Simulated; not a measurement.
# Ag4S6Si2, r2SCAN: a self-consistent calculation at fixed positions

Program: an electronic-structure code (development build), plane waves with its own PAW datasets. The cell is a known structure type with other elements put in, then strained and with its atoms displaced. It was generated, and needn't be a real material.

## Input

Lengths are in Å, energies in eV and positions fractional. Keys for the starting density, mixing and convergence are left out.

```yaml
crystal:
  lattice:
    - [5.923788, 3.485225, 0.035871]
    - [6.028957, -3.660397, 0.041223]
    - [-0.041479, 0.004796, -6.461247]
  atoms:
    - { symbol: Ag, position: [0.995695, 0.303394, 0.024342] }
    - { symbol: Ag, position: [0.976671, 0.701915, 0.53419] }
    - { symbol: Ag, position: [0.702849, 0.978518, 0.038199] }
    - { symbol: Ag, position: [0.30866, 0.997929, 0.526749] }
    - { symbol: S, position: [0.309872, 0.693543, 0.683209] }
    - { symbol: S, position: [0.669975, 0.337826, 0.191344] }
    - { symbol: S, position: [0.956461, 0.330253, 0.592154] }
    - { symbol: S, position: [0.043758, 0.693445, 0.095981] }
    - { symbol: S, position: [0.661244, 0.054528, 0.614346] }
    - { symbol: S, position: [0.339679, 0.964355, 0.085492] }
    - { symbol: Si, position: [0.397085, 0.594747, 0.044593] }
    - { symbol: Si, position: [0.577606, 0.441141, 0.55425] }
kpoints:
  mp_grid: { grid: [3, 3, 3], shift: [0.5, 0.0, 0.5] }
magnetization:
  spin_polarized: false
scf:
  occupations: { method: gaussian, width: 0.2763 }
  lower_state_search: "off"
hamiltonian:
  pseudopotentials: { kind: paw }
  xc: r2scan
basis:
  ecutwfc: 500
```

## Result

- Free energy: -37129.5480 eV per cell, -3094.1290 eV per atom (its zero depends on the PAW datasets)
- Energy extrapolated to zero smearing: -37129.5472 eV per cell
- Valence electrons: 120
- k-points at the start of the run: 14
- Spin: not polarised

Electrons near each atom are the smooth valence density's integral over a sphere (radii in Å: Ag 1.40, S 1.32, Si 1.40). The spheres may overlap, only waves up to 11 Å⁻¹ are summed, and the values aren't ionic charges.

| Atom | Electrons |
|---|---|
| Ag 1 | 17.99 |
| Ag 2 | 18.00 |
| Ag 3 | 18.08 |
| Ag 4 | 18.02 |
| S 5 | 5.58 |
| S 6 | 5.46 |
| S 7 | 5.28 |
| S 8 | 5.43 |
| S 9 | 5.23 |
| S 10 | 5.28 |
| Si 11 | 3.42 |
| Si 12 | 3.38 |

Long-wave Fourier components of the smooth valence density, as the integral over the cell of the density times exp(-iG·r), in electrons:

| h k l | d, Å | Re | Im |
|---|---|---|---|
| 0 0 1 | 6.461 | 0.24 | 0.54 |
| 0 1 0 | 6.212 | 19.6 | 3.41 |
| 1 0 0 | 6.053 | 18.3 | 2.73 |
| 1 1 0 | 5.974 | -14.7 | -1.58 |
| 0 1 -1 | 4.495 | 5.55 | -19.5 |
| 0 1 1 | 4.461 | -5.33 | -20.5 |
| 1 0 -1 | 4.429 | -5.01 | 19.1 |
| 1 1 -1 | 4.415 | 0.38 | 0.64 |
| 1 0 1 | 4.405 | 7.38 | 21.0 |
| 1 1 1 | 4.359 | 1.21 | 0.10 |
| 1 -1 0 | 3.572 | -27.0 | -0.91 |
| 1 2 0 | 3.523 | -44.4 | -0.96 |
| 2 1 0 | 3.436 | -40.3 | -1.82 |
| 0 0 2 | 3.230 | 50.7 | -36.5 |

This state isn't known to be the ground state.
